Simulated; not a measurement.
# Ag2O4Fe2, PBE: a self-consistent calculation at fixed positions

Program: an electronic-structure code (development build), plane waves with its own PAW datasets. The cell matches entry 4331398 of the Crystallography Open Database, at 0.964 times its volume per atom.

## Input

Lengths are in Å, energies in eV and positions fractional. Keys for the starting density, mixing and convergence are left out.

```yaml
crystal:
  lattice:
    - [0.0, 1.73340486, 12.24349192]
    - [-1.5011771, -0.86671231, 12.24349192]
    - [1.5011771, -0.86671231, 12.24349192]
  atoms:
    - { symbol: Ag, position: [0.0, 0.0, 0.0] }
    - { symbol: Ag, position: [0.5, 0.5, 0.5] }
    - { symbol: O, position: [0.0556, 0.0556, 0.0556] }
    - { symbol: O, position: [0.5556, 0.5556, 0.5556] }
    - { symbol: O, position: [0.4444, 0.4444, 0.4444] }
    - { symbol: O, position: [0.9444, 0.9444, 0.9444] }
    - { symbol: Fe, position: [0.25, 0.25, 0.25] }
    - { symbol: Fe, position: [0.75, 0.75, 0.75] }
kpoints:
  mp_grid: { grid: [7, 7, 7], shift: [0.5, 0.5, 0.5] }
magnetization:
  spin_polarized: true
scf:
  occupations: { method: fermi_dirac }
hamiltonian:
  pseudopotentials: { kind: paw }
  xc: pbe
basis:
  ecutwfc: 420
```

## Result

- Free energy: -26408.0576 eV per cell, -3301.0072 eV per atom (its zero depends on the PAW datasets)
- Energy extrapolated to zero smearing: -26407.9332 eV per cell
- Valence electrons: 94
- k-points at the start of the run: 44
- Spin: collinear
- Total spin moment of the cell: about 2.1 μB

Electrons near each atom are the smooth valence density's integral over a sphere (radii in Å: Ag 1.40, O 0.95, Fe 1.40). The spheres may overlap, only waves up to 11 Å⁻¹ are summed, and the values aren't ionic charges. The spin moments are the program's own, from other spheres that don't overlap.

| Atom | Electrons | Spin moment, μB |
|---|---|---|
| Ag 1 | 18.19 | 0.00 |
| Ag 2 | 18.19 | 0.00 |
| O 3 | 5.65 | 0.00 |
| O 4 | 5.65 | 0.00 |
| O 5 | 5.65 | 0.00 |
| O 6 | 5.65 | 0.00 |
| Fe 7 | 16.15 | 0.99 |
| Fe 8 | 16.15 | 0.99 |

Long-wave Fourier components of the smooth valence density, as its integral over the cell times exp(-iG·r), in electrons:

| h k l | d, Å | Re | Im |
|---|---|---|---|
| 2 2 2 | 6.122 | -6.20 | 0.00 |
| 4 4 4 | 3.061 | 39.6 | 0.00 |
| 1 0 1 | 2.574 | 13.6 | 0.00 |
| 1 1 0 | 2.574 | 13.6 | 0.00 |
| 0 1 1 | 2.574 | 13.6 | 0.00 |
| 1 1 2 | 2.502 | 44.5 | 0.00 |
| 1 2 1 | 2.502 | 44.5 | 0.00 |
| 2 1 1 | 2.502 | 44.5 | 0.00 |
| 3 3 2 | 2.263 | 25.2 | 0.00 |
| 3 2 3 | 2.263 | 25.2 | 0.00 |
| 2 3 3 | 2.263 | 25.2 | 0.00 |
| 3 3 4 | 2.122 | -11.7 | 0.00 |
| 3 4 3 | 2.122 | -11.7 | 0.00 |
| 4 3 3 | 2.122 | -11.7 | 0.00 |

This state isn't known to be the ground state.
